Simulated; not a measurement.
# Cl8Au6, PBE: a self-consistent calculation at fixed positions

Program: an electronic-structure code (development build), plane waves with its own PAW datasets. The cell is a known structure type with other elements put in, then strained and with its atoms displaced. It was generated, and needn't be a real material.

## Input

Lengths are in Å, energies in eV and positions fractional. Keys for the starting density, mixing and convergence are left out.

```yaml
crystal:
  lattice:
    - [4.909884, 4.014317, -0.047672]
    - [4.984738, -4.10811, -0.024794]
    - [0.058028, 0.022955, -8.26398]
  atoms:
    - { symbol: Cl, position: [0.750084, 0.763235, 0.015054] }
    - { symbol: Cl, position: [0.704224, 0.740274, 0.519949] }
    - { symbol: Cl, position: [0.203311, 0.221154, 0.99799] }
    - { symbol: Cl, position: [0.264517, 0.255742, 0.490355] }
    - { symbol: Au, position: [0.989221, 0.993506, 0.002755] }
    - { symbol: Au, position: [0.47552, 0.5022, 0.499821] }
    - { symbol: Au, position: [0.950762, 0.508639, 0.745433] }
    - { symbol: Au, position: [0.523242, 0.994922, 0.244618] }
    - { symbol: Au, position: [0.048445, 0.473265, 0.261447] }
    - { symbol: Au, position: [0.462804, 0.018574, 0.754642] }
    - { symbol: Cl, position: [0.817838, 0.20053, 0.792089] }
    - { symbol: Cl, position: [0.691086, 0.314459, 0.267782] }
    - { symbol: Cl, position: [0.192712, 0.828262, 0.209248] }
    - { symbol: Cl, position: [0.351321, 0.655864, 0.694994] }
kpoints:
  mp_grid: { grid: [3, 3, 2], shift: [0.5, 0.0, 0.5] }
magnetization:
  spin_polarized: false
scf:
  occupations: { method: fermi_dirac }
  lower_state_search: "off"
hamiltonian:
  pseudopotentials: { kind: paw }
  xc: pbe
basis:
  ecutwfc: 420
```

## Result

- Free energy: -87528.5532 eV per cell, -6252.0395 eV per atom (its zero depends on the PAW datasets)
- Energy extrapolated to zero smearing: -87528.4271 eV per cell
- Valence electrons: 170
- k-points at the start of the run: 9
- Spin: not polarised

Electrons near each atom are the smooth valence density's integral over a sphere (radii in Å: Cl 1.28, Au 1.40). The spheres may overlap, only waves up to 11 Å⁻¹ are summed, and the values aren't ionic charges.

| Atom | Electrons |
|---|---|
| Cl 1 | 6.23 |
| Cl 2 | 6.25 |
| Cl 3 | 6.34 |
| Cl 4 | 6.28 |
| Au 5 | 18.16 |
| Au 6 | 18.39 |
| Au 7 | 17.70 |
| Au 8 | 17.69 |
| Au 9 | 17.64 |
| Au 10 | 17.62 |
| Cl 11 | 6.33 |
| Cl 12 | 6.21 |
| Cl 13 | 6.29 |
| Cl 14 | 6.70 |

Long-wave Fourier components of the smooth valence density, as its integral over the cell times exp(-iG·r), in electrons:

| h k l | d, Å | Re | Im |
|---|---|---|---|
| 0 0 1 | 8.263 | -0.20 | -0.76 |
| 0 1 0 | 6.335 | 0.09 | -3.30 |
| 1 0 0 | 6.220 | -2.40 | -2.10 |
| 0 1 1 | 5.039 | 37.0 | -2.73 |
| 0 1 -1 | 5.016 | 39.2 | 1.77 |
| 1 0 1 | 5.002 | 30.0 | 4.08 |
| 1 1 0 | 4.946 | -30.1 | -2.96 |
| 1 0 -1 | 4.938 | 38.7 | 5.85 |
| 1 1 1 | 4.271 | 10.6 | -1.61 |
| 1 1 -1 | 4.217 | -8.32 | -1.40 |
| 0 0 2 | 4.132 | -26.8 | -2.69 |
| 1 -1 0 | 4.061 | -18.4 | 4.30 |
| 1 -1 1 | 3.653 | 5.04 | -2.24 |
| 1 -1 -1 | 3.636 | -5.03 | -4.29 |

This state isn't known to be the ground state.
